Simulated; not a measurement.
# CH2F2, a composed functional: a self-consistent calculation at fixed positions

Program: an electronic-structure code (development build), plane waves with its own PAW datasets. The system is an isolated atom, molecule or cluster in a periodic box.

## Input

Lengths are in Å, energies in eV and positions fractional. Keys for the starting density, mixing and convergence are left out.

```yaml
crystal:
  lattice:
    - [12.822015, 0.0, 0.0]
    - [0.0, 12.592623, 0.0]
    - [0.0, 0.0, 12.818618]
  atoms:
    - { symbol: C, position: [0.490116227, 0.495118975, 0.480286154] }
    - { symbol: H, position: [0.428503262, 0.456766995, 0.428616827] }
    - { symbol: F, position: [0.571496738, 0.436309051, 0.480691158] }
    - { symbol: F, position: [0.450316681, 0.505427862, 0.571383173] }
    - { symbol: H, position: [0.51377069, 0.563690949, 0.451900088] }
kpoints:
  mp_grid: { grid: [1, 1, 1], shift: [0.0, 0.0, 0.0] }
magnetization:
  spin_polarized: false
scf:
  occupations: { method: fermi_dirac }
  lower_state_search: "off"
hamiltonian:
  pseudopotentials: { kind: paw }
  xc:
    exchange: { pbe: { weight: 1.0, kappa: 1.284, mu: 0.2289 } }
    correlation: lyp
basis:
  ecutwfc: 420
```

## Result

- Free energy: -1906.8605 eV per cell, -381.3721 eV per atom (its zero depends on the PAW datasets)
- Energy extrapolated to zero smearing: -1906.8605 eV per cell
- Valence electrons: 20
- k-points at the start of the run: 1
- Spin: not polarised

Electrons near each atom are the smooth valence density's integral over a sphere (radii in Å: C 1.06, H 0.66, F 0.96). The spheres may overlap, only waves up to 11 Å⁻¹ are summed, and the values aren't ionic charges.

| Atom | Electrons |
|---|---|
| C 1 | 5.96 |
| H 2 | 0.86 |
| F 3 | 6.94 |
| F 4 | 6.93 |
| H 5 | 1.06 |

Long-wave Fourier components of the smooth valence density, as its integral over the cell times exp(-iG·r), in electrons:

| h k l | d, Å | Re | Im |
|---|---|---|---|
| 1 0 0 | 12.822 | -18.5 | 0.34 |
| 0 0 1 | 12.819 | -18.7 | 1.06 |
| 0 1 0 | 12.593 | -18.9 | -2.51 |
| 1 0 1 | 9.065 | 18.3 | -1.60 |
| 1 0 -1 | 9.065 | 16.1 | 0.47 |
| 1 1 0 | 8.984 | 18.6 | 2.08 |
| 1 -1 0 | 8.984 | 16.4 | -2.29 |
| 0 1 1 | 8.983 | 17.2 | 1.30 |
| 0 1 -1 | 8.983 | 18.1 | 3.62 |
| 1 1 1 | 7.357 | -18.1 | -0.75 |
| 1 1 -1 | 7.357 | -16.7 | -2.87 |
| 1 -1 1 | 7.357 | -16.7 | 3.65 |
| 1 -1 -1 | 7.357 | -13.7 | 1.30 |
| 2 0 0 | 6.411 | 14.3 | -0.36 |

This state isn't known to be the ground state.
